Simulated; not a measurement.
# Y2Pd4, r2SCAN: a self-consistent calculation at fixed positions

Program: an electronic-structure code (development build), plane waves with its own PAW datasets. The cell is a known structure type with other elements put in, then strained and with its atoms displaced. It was generated, and needn't be a real material.

## Input

Lengths are in Å, energies in eV and positions fractional. Keys for the starting density, mixing and convergence are left out.

```yaml
crystal:
  lattice:
    - [0.00029, 3.671771, 3.758509]
    - [3.713706, -0.020332, 3.77913]
    - [3.665756, 3.644443, 0.027618]
  atoms:
    - { symbol: "Y", position: [0.985247, 0.003141, 0.01035] }
    - { symbol: "Y", position: [0.230432, 0.269014, 0.241104] }
    - { symbol: Pd, position: [0.612865, 0.637308, 0.628257] }
    - { symbol: Pd, position: [0.125359, 0.612947, 0.618298] }
    - { symbol: Pd, position: [0.603144, 0.644566, 0.12869] }
    - { symbol: Pd, position: [0.613518, 0.117594, 0.650168] }
kpoints:
  mp_grid: { grid: [4, 4, 4], shift: [0.5, 0.5, 0.5] }
magnetization:
  spin_polarized: false
scf:
  occupations: { method: fermi_dirac }
  lower_state_search: "off"
hamiltonian:
  pseudopotentials: { kind: paw }
  xc: r2scan
basis:
  ecutwfc: 500
```

## Result

- Free energy: -35666.7218 eV per cell, -5944.4536 eV per atom (its zero depends on the PAW datasets)
- Energy extrapolated to zero smearing: -35666.6846 eV per cell
- Valence electrons: 94
- k-points at the start of the run: 32
- Spin: not polarised

Electrons near each atom are the smooth valence density's integral over a sphere (radii in Å: Y 1.40, Pd 1.40). The spheres may overlap, only waves up to 11 Å⁻¹ are summed, and the values aren't ionic charges.

| Atom | Electrons |
|---|---|
| Y 1 | 8.97 |
| Y 2 | 8.97 |
| Pd 3 | 17.64 |
| Pd 4 | 17.65 |
| Pd 5 | 17.68 |
| Pd 6 | 17.65 |

Long-wave Fourier components of the smooth valence density, as its integral over the cell times exp(-iG·r), in electrons:

| h k l | d, Å | Re | Im |
|---|---|---|---|
| 0 1 0 | 4.311 | -12.2 | 14.7 |
| 1 0 0 | 4.280 | -15.1 | 10.8 |
| 1 1 1 | 4.279 | -12.6 | -13.9 |
| 0 0 1 | 4.237 | -11.4 | 13.7 |
| 1 1 0 | 3.755 | -2.45 | 0.33 |
| 0 1 1 | 3.689 | 3.73 | -0.21 |
| 1 0 1 | 3.668 | -2.37 | -1.00 |
| 1 2 1 | 2.649 | 8.62 | 1.27 |
| 2 1 1 | 2.627 | 8.66 | 1.14 |
| 0 1 -1 | 2.621 | 8.90 | -1.88 |
| 1 -1 0 | 2.618 | 8.13 | 6.32 |
| 1 0 -1 | 2.615 | 8.46 | 3.13 |
| 1 1 2 | 2.584 | 8.22 | 0.60 |
| 1 2 0 | 2.265 | 17.4 | 15.0 |

This state isn't known to be the ground state.
